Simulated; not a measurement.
# TeRh, PBE: a self-consistent calculation at fixed positions

Program: an electronic-structure code (development build), plane waves with its own PAW datasets. The cell is a known structure type with other elements put in, then strained and with its atoms displaced. It was generated, and needn't be a real material.

## Input

Lengths are in Å, energies in eV and positions fractional. Keys for the starting density, mixing and convergence are left out.

```yaml
crystal:
  lattice:
    - [-0.006663, 2.788818, 2.805401]
    - [2.84327, -0.007788, 2.806527]
    - [2.830476, 2.777149, 0.005006]
  atoms:
    - { symbol: Te, position: [0.477661, 0.510786, 0.504924] }
    - { symbol: Rh, position: [0.980912, 0.023338, 0.003097] }
kpoints:
  mp_grid: { grid: [6, 6, 6], shift: [0.5, 0.5, 0.5] }
magnetization:
  spin_polarized: false
scf:
  occupations: { method: fermi_dirac }
  lower_state_search: "off"
hamiltonian:
  pseudopotentials: { kind: paw }
  xc: pbe
basis:
  ecutwfc: 420
```

## Result

- Free energy: -13382.8940 eV per cell, -6691.4470 eV per atom (its zero depends on the PAW datasets)
- Energy extrapolated to zero smearing: -13382.8628 eV per cell
- Valence electrons: 33
- k-points at the start of the run: 108
- Spin: not polarised

Electrons near each atom are the smooth valence density's integral over a sphere (radii in Å: Te 1.40, Rh 1.40). The spheres may overlap, only waves up to 11 Å⁻¹ are summed, and the values aren't ionic charges.

| Atom | Electrons |
|---|---|
| Te 1 | 14.07 |
| Rh 2 | 16.14 |

Long-wave Fourier components of the smooth valence density, as its integral over the cell times exp(-iG·r), in electrons:

| h k l | d, Å | Re | Im |
|---|---|---|---|
| 0 1 0 | 3.253 | 1.36 | -1.01 |
| 1 0 0 | 3.251 | 1.48 | -0.03 |
| 1 1 1 | 3.241 | 1.46 | -0.95 |
| 0 0 1 | 3.233 | 1.46 | 0.09 |
| 0 1 1 | 2.840 | 18.9 | -2.57 |
| 1 1 0 | 2.804 | 18.8 | 0.35 |
| 1 0 1 | 2.787 | 18.6 | 1.95 |
| 1 2 1 | 1.997 | 12.5 | -1.44 |
| 1 -1 0 | 1.996 | 12.3 | 3.00 |
| 1 0 -1 | 1.993 | 12.5 | 1.94 |
| 1 1 2 | 1.982 | 12.5 | -0.37 |
| 2 1 1 | 1.978 | 12.4 | 1.55 |
| 0 1 -1 | 1.975 | 12.4 | -1.05 |
| 0 2 1 | 1.712 | 0.11 | -0.77 |

This state isn't known to be the ground state.
